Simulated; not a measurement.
# PClBa2, LDA: a self-consistent calculation at fixed positions

Program: an electronic-structure code (development build), plane waves with its own PAW datasets. The cell matches entry 1541841 of the Crystallography Open Database, at 1.048 times its volume per atom.

## Input

Lengths are in Å, energies in eV and positions fractional. Keys for the starting density, mixing and convergence are left out.

```yaml
crystal:
  lattice:
    - [2.35181817, 1.35781824, 7.68873399]
    - [-2.35181817, 1.35781824, 7.68873399]
    - [0.0, -2.71564663, 7.68873399]
  atoms:
    - { symbol: P, position: [0.5, 0.5, 0.5] }
    - { symbol: Cl, position: [0.0, 0.0, 0.0] }
    - { symbol: Ba, position: [0.245, 0.245, 0.245] }
    - { symbol: Ba, position: [0.755, 0.755, 0.755] }
kpoints:
  mp_grid: { grid: [5, 5, 5], shift: [0.5, 0.5, 0.5] }
magnetization:
  spin_polarized: false
scf:
  occupations: { method: fermi_dirac }
  lower_state_search: "off"
hamiltonian:
  pseudopotentials: { kind: paw }
  xc: lda
basis:
  ecutwfc: 420
```

## Result

- Free energy: -13335.7415 eV per cell, -3333.9354 eV per atom (its zero depends on the PAW datasets)
- Energy extrapolated to zero smearing: -13335.7397 eV per cell
- Valence electrons: 32
- k-points at the start of the run: 19
- Spin: not polarised

Electrons near each atom are the smooth valence density's integral over a sphere (radii in Å: P 1.39, Cl 1.28, Ba 1.40). The spheres may overlap, only waves up to 11 Å⁻¹ are summed, and the values aren't ionic charges.

| Atom | Electrons |
|---|---|
| P 1 | 4.33 |
| Cl 2 | 6.17 |
| Ba 3 | 7.34 |
| Ba 4 | 7.34 |

Long-wave Fourier components of the smooth valence density, as its integral over the cell times exp(-iG·r), in electrons:

| h k l | d, Å | Re | Im |
|---|---|---|---|
| 1 1 1 | 7.689 | 0.12 | 0.00 |
| 1 0 0 | 4.011 | 2.12 | 0.00 |
| 0 1 0 | 4.011 | 2.12 | 0.00 |
| 0 0 1 | 4.011 | 2.12 | 0.00 |
| 2 2 2 | 3.844 | -2.25 | 0.00 |
| 0 1 1 | 3.841 | -2.33 | 0.00 |
| 1 0 1 | 3.841 | -2.33 | 0.00 |
| 1 1 0 | 3.841 | -2.33 | 0.00 |
| 2 1 1 | 3.327 | 14.4 | 0.00 |
| 1 2 1 | 3.327 | 14.4 | 0.00 |
| 1 1 2 | 3.327 | 14.4 | 0.00 |
| 2 1 2 | 3.054 | 2.82 | 0.00 |
| 2 2 1 | 3.054 | 2.82 | 0.00 |
| 1 2 2 | 3.054 | 2.82 | 0.00 |

This state isn't known to be the ground state.
